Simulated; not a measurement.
# Tm2Lu2Cu2Te6, r2SCAN: a self-consistent calculation at fixed positions

Program: an electronic-structure code (development build), plane waves with its own PAW datasets. The cell is a known structure type with other elements put in, at an estimated volume. It was generated, and needn't be a real material.

## Input

Lengths are in Å, energies in eV and positions fractional. Keys for the starting density, mixing and convergence are left out.

```yaml
crystal:
  lattice:
    - [4.17996, 0.0, 0.0]
    - [2.08998, -6.954562, 0.0]
    - [0.0, 0.0, -10.822902]
  atoms:
    - { symbol: Tm, position: [0.75518, 0.48964, 0.75] }
    - { symbol: Tm, position: [0.24482, 0.51036, 0.25] }
    - { symbol: Lu, position: [0.0, 0.0, 0.0] }
    - { symbol: Lu, position: [0.0, 0.0, 0.5] }
    - { symbol: Cu, position: [0.47008, 0.05984, 0.75] }
    - { symbol: Cu, position: [0.52992, 0.94016, 0.25] }
    - { symbol: Te, position: [0.08013, 0.83974, 0.75] }
    - { symbol: Te, position: [0.91987, 0.16026, 0.25] }
    - { symbol: Te, position: [0.35886, 0.28228, 0.93912] }
    - { symbol: Te, position: [0.64114, 0.71772, 0.43912] }
    - { symbol: Te, position: [0.64114, 0.71772, 0.06088] }
    - { symbol: Te, position: [0.35886, 0.28228, 0.56088] }
kpoints:
  mp_grid: { grid: [5, 3, 2], shift: [0.0, 0.0, 0.0] }
magnetization:
  spin_polarized: false
scf:
  occupations: { method: cold, width: 0.0107 }
  lower_state_search: standard
hamiltonian:
  pseudopotentials: { kind: paw }
  xc: r2scan
basis:
  ecutwfc: 500
```

## Result

- Free energy: -110577.0119 eV per cell, -9214.7510 eV per atom (its zero depends on the PAW datasets)
- Energy extrapolated to zero smearing: -110577.0122 eV per cell
- Valence electrons: 230
- k-points at the start of the run: 16
- Spin: not polarised

Electrons near each atom are the smooth valence density's integral over a sphere (radii in Å: Tm 1.40, Lu 1.40, Cu 1.40, Te 1.40). The spheres may overlap, only waves up to 11 Å⁻¹ are summed, and the values aren't ionic charges.

| Atom | Electrons |
|---|---|
| Tm 1 | 20.79 |
| Tm 2 | 20.79 |
| Lu 3 | 22.88 |
| Lu 4 | 22.88 |
| Cu 5 | 18.63 |
| Cu 6 | 18.63 |
| Te 7 | 14.40 |
| Te 8 | 14.40 |
| Te 9 | 14.33 |
| Te 10 | 14.33 |
| Te 11 | 14.33 |
| Te 12 | 14.33 |

Long-wave Fourier components of the smooth valence density, as its integral over the cell times exp(-iG·r), in electrons:

| h k l | d, Å | Re | Im |
|---|---|---|---|
| 0 1 0 | 6.955 | 41.0 | 0.00 |
| 0 1 1 | 5.851 | 12.4 | 0.00 |
| 0 1 -1 | 5.851 | -12.4 | 0.00 |
| 0 0 2 | 5.412 | -19.2 | 0.00 |
| 0 1 2 | 4.271 | 26.8 | 0.00 |
| 0 1 -2 | 4.271 | 26.8 | 0.00 |
| 1 0 0 | 4.003 | -0.33 | 0.00 |
| 1 1 0 | 4.003 | -0.33 | 0.00 |
| 1 0 1 | 3.755 | -5.43 | 0.00 |
| 1 0 -1 | 3.755 | 5.43 | 0.00 |
| 1 1 1 | 3.755 | 5.43 | 0.00 |
| 1 1 -1 | 3.755 | -5.43 | 0.00 |
| 0 2 0 | 3.477 | 45.3 | 0.00 |
| 0 2 1 | 3.311 | -8.14 | 0.00 |

This state isn't known to be the ground state.
